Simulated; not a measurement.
# Pd3Se3, PBE: a self-consistent calculation at fixed positions

Program: an electronic-structure code (development build), plane waves with its own PAW datasets. The cell is a known structure type with other elements put in, at an estimated volume. It was generated, and needn't be a real material.

## Input

Lengths are in Å, energies in eV and positions fractional. Keys for the starting density, mixing and convergence are left out.

```yaml
crystal:
  lattice:
    - [5.155814, 2.976715, 1.125574]
    - [-5.155814, 2.976715, 1.125574]
    - [0.0, -5.953419, 1.125574]
  atoms:
    - { symbol: Pd, position: [0.00019, 0.26362, 0.00019], spin: 1, spin_axis: [0.48628, -0.51526, -0.70572] }
    - { symbol: Pd, position: [0.00019, 0.00019, 0.26362], spin: 1, spin_axis: [-0.94867, 0.30555, 0.08162] }
    - { symbol: Pd, position: [0.26362, 0.00019, 0.00019], spin: 1, spin_axis: [0.25658, 0.23451, 0.93764] }
    - { symbol: Se, position: [0.7288, 0.3916, 0.7288] }
    - { symbol: Se, position: [0.7288, 0.7288, 0.3916] }
    - { symbol: Se, position: [0.3916, 0.7288, 0.7288] }
kpoints:
  mp_grid: { grid: [6, 6, 6], shift: [0.5, 0.5, 0.5] }
magnetization:
  noncollinear: true
  spin_orbit: false
scf:
  occupations: { method: cold, width: 0.0593 }
hamiltonian:
  pseudopotentials: { kind: paw }
  xc: pbe
basis:
  ecutwfc: 420
```

## Result

- Free energy: -37326.7952 eV per cell, -6221.1325 eV per atom (its zero depends on the PAW datasets)
- Energy extrapolated to zero smearing: -37326.7949 eV per cell
- Valence electrons: 102
- k-points at the start of the run: 216
- Spin: spinor wavefunctions, with every site's spin moment under 0.01 μB

Electrons near each atom are the smooth valence density's integral over a sphere (radii in Å: Pd 1.40, Se 1.40). The spheres may overlap, only waves up to 11 Å⁻¹ are summed, and the values aren't ionic charges.

| Atom | Electrons |
|---|---|
| Pd 1 | 17.63 |
| Pd 2 | 17.63 |
| Pd 3 | 17.63 |
| Se 4 | 15.29 |
| Se 5 | 15.29 |
| Se 6 | 15.29 |

Long-wave Fourier components of the smooth valence density, as the integral over the cell of the density times exp(-iG·r), in electrons:

| h k l | d, Å | Re | Im |
|---|---|---|---|
| 0 1 -1 | 5.156 | 12.2 | 0.00 |
| 1 0 -1 | 5.156 | 12.2 | 0.00 |
| 1 -1 0 | 5.156 | 12.2 | 0.00 |
| 0 1 0 | 3.159 | 11.5 | 3.08 |
| 1 0 0 | 3.159 | 11.5 | 3.08 |
| 0 0 1 | 3.159 | 11.5 | 3.08 |
| 1 1 -2 | 2.977 | -29.5 | 3.00 |
| 1 -2 1 | 2.977 | -29.5 | 3.00 |
| 2 -1 -1 | 2.977 | -29.5 | -3.00 |
| 1 1 -1 | 2.693 | -9.07 | -27.3 |
| 1 -1 1 | 2.693 | -9.07 | -27.3 |
| 1 -1 -1 | 2.693 | -9.07 | 27.3 |
| 0 2 -2 | 2.578 | -9.04 | 0.00 |
| 2 0 -2 | 2.578 | -9.04 | 0.00 |

This state isn't known to be the ground state.
